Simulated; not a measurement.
# Ba2Sb2Li2, a composed functional: a self-consistent calculation at fixed positions

Program: an electronic-structure code (development build), plane waves with its own PAW datasets. The cell is strained, with displaced atoms. It was generated, and needn't be a real material.

## Input

Lengths are in Å, energies in eV and positions fractional. Keys for the starting density, mixing and convergence are left out.

```yaml
crystal:
  lattice:
    - [4.890905, -0.036369, -0.013769]
    - [-2.476949, 4.453482, 0.021824]
    - [-0.025339, 0.031746, 9.474837]
  atoms:
    - { symbol: Ba, position: [0.999365, 0.001312, 0.005472] }
    - { symbol: Ba, position: [0.011203, 0.007342, 0.496293] }
    - { symbol: Sb, position: [0.67135, 0.339071, 0.250896] }
    - { symbol: Sb, position: [0.326422, 0.664786, 0.746532] }
    - { symbol: Li, position: [0.333008, 0.677254, 0.24796] }
    - { symbol: Li, position: [0.666428, 0.334476, 0.751221] }
kpoints:
  mp_grid: { grid: [4, 4, 2], shift: [0.0, 0.0, 0.0] }
magnetization:
  spin_polarized: false
scf:
  occupations: { method: fermi_dirac }
  lower_state_search: "off"
hamiltonian:
  pseudopotentials: { kind: paw }
  xc:
    exchange: { pbe: { weight: 1.0, kappa: 1.037, mu: 0.1313 } }
    correlation: pbesol
basis:
  ecutwfc: 420
```

## Result

- Free energy: -24990.9271 eV per cell, -4165.1545 eV per atom (its zero depends on the PAW datasets)
- Energy extrapolated to zero smearing: -24990.9242 eV per cell
- Valence electrons: 56
- k-points at the start of the run: 20
- Spin: not polarised

Electrons near each atom are the smooth valence density's integral over a sphere (radii in Å: Ba 1.40, Sb 1.40, Li 1.40). The spheres may overlap, only waves up to 11 Å⁻¹ are summed, and the values aren't ionic charges.

| Atom | Electrons |
|---|---|
| Ba 1 | 7.32 |
| Ba 2 | 7.33 |
| Sb 3 | 13.16 |
| Sb 4 | 13.14 |
| Li 5 | 2.57 |
| Li 6 | 2.57 |

Long-wave Fourier components of the smooth valence density, as the integral over the cell of the density times exp(-iG·r), in electrons:

| h k l | d, Å | Re | Im |
|---|---|---|---|
| 0 0 1 | 9.475 | -0.34 | -0.49 |
| 0 0 2 | 4.737 | -16.5 | -0.55 |
| 0 1 0 | 4.435 | -2.75 | -0.09 |
| 1 -1 0 | 4.309 | -2.82 | -0.38 |
| 1 0 0 | 4.257 | -1.78 | -0.44 |
| 0 1 1 | 4.027 | -15.0 | -0.15 |
| 0 1 -1 | 4.006 | 15.3 | 0.26 |
| 1 -1 -1 | 3.934 | 15.3 | 0.55 |
| 1 -1 1 | 3.911 | -15.0 | -0.46 |
| 1 0 -1 | 3.885 | -15.3 | 0.67 |
| 1 0 1 | 3.881 | 15.6 | 0.36 |
| 0 1 2 | 3.248 | 20.0 | -0.30 |
| 0 1 -2 | 3.227 | 18.8 | -0.46 |
| 1 -1 -2 | 3.200 | 18.7 | 0.14 |

This state isn't known to be the ground state.
